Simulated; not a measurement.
# Ti2Rh4Se6, r2SCAN: a self-consistent calculation at fixed positions

Program: an electronic-structure code (development build), plane waves with its own PAW datasets. The cell is a known structure type with other elements put in, at an estimated volume. It was generated, and needn't be a real material.

## Input

Lengths are in Å, energies in eV and positions fractional. Keys for the starting density, mixing and convergence are left out.

```yaml
crystal:
  lattice:
    - [0.0, 3.766483, 0.0]
    - [9.383616, -1.883241, 0.0]
    - [0.685676, 0.0, -6.680713]
  atoms:
    - { symbol: Ti, position: [0.35328, 0.70656, 0.0604] }
    - { symbol: Ti, position: [0.64672, 0.29344, 0.9396] }
    - { symbol: Rh, position: [0.28715, 0.5743, 0.4291] }
    - { symbol: Rh, position: [0.71285, 0.4257, 0.5709] }
    - { symbol: Se, position: [0.24744, 0.49488, 0.79081] }
    - { symbol: Se, position: [0.75256, 0.50512, 0.20919] }
    - { symbol: Rh, position: [0.04457, 0.08914, 0.8456] }
    - { symbol: Rh, position: [0.95543, 0.91086, 0.1544] }
    - { symbol: Se, position: [0.41811, 0.83622, 0.36949] }
    - { symbol: Se, position: [0.58189, 0.16378, 0.63051] }
    - { symbol: Se, position: [0.08826, 0.17652, 0.17152] }
    - { symbol: Se, position: [0.91174, 0.82348, 0.82848] }
kpoints:
  mp_grid: { grid: [5, 2, 3], shift: [0.5, 0.0, 0.5] }
magnetization:
  spin_polarized: false
scf:
  occupations: { method: fermi_dirac, width: 0.035 }
  lower_state_search: "off"
hamiltonian:
  pseudopotentials: { kind: paw }
  xc: r2scan
total_charge: 1
basis:
  ecutwfc: 500
```

## Result

- Free energy: -63557.7977 eV per cell, -5296.4831 eV per atom (its zero depends on the PAW datasets)
- Energy extrapolated to zero smearing: -63557.7772 eV per cell
- Valence electrons: 187
- k-points at the start of the run: 16
- Spin: not polarised

Electrons near each atom are the smooth valence density's integral over a sphere (radii in Å: Ti 1.40, Rh 1.40, Se 1.40). The spheres may overlap, only waves up to 11 Å⁻¹ are summed, and the values aren't ionic charges.

| Atom | Electrons |
|---|---|
| Ti 1 | 10.84 |
| Ti 2 | 10.84 |
| Rh 3 | 16.52 |
| Rh 4 | 16.52 |
| Se 5 | 15.20 |
| Se 6 | 15.20 |
| Rh 7 | 16.43 |
| Rh 8 | 16.43 |
| Se 9 | 15.20 |
| Se 10 | 15.20 |
| Se 11 | 15.13 |
| Se 12 | 15.13 |

Long-wave Fourier components of the smooth valence density, as its integral over the cell times exp(-iG·r), in electrons:

| h k l | d, Å | Re | Im |
|---|---|---|---|
| 0 1 0 | 9.335 | -8.63 | 0.00 |
| 0 0 1 | 6.681 | 10.6 | 0.00 |
| 0 1 1 | 5.716 | 43.9 | 0.00 |
| 0 1 -1 | 5.188 | -0.38 | 0.00 |
| 0 2 0 | 4.667 | 10.3 | 0.00 |
| 0 2 1 | 4.024 | -10.3 | 0.00 |
| 1 0 0 | 3.692 | 7.81 | 0.00 |
| 1 -1 0 | 3.692 | 7.81 | 0.00 |
| 0 2 -1 | 3.655 | -17.1 | 0.00 |
| 0 0 2 | 3.340 | -17.1 | 0.00 |
| 1 0 1 | 3.259 | 25.7 | 0.00 |
| 1 -1 -1 | 3.259 | 25.7 | 0.00 |
| 0 1 2 | 3.252 | -31.8 | 0.00 |
| 1 1 0 | 3.222 | 40.0 | 0.00 |

This state isn't known to be the ground state.
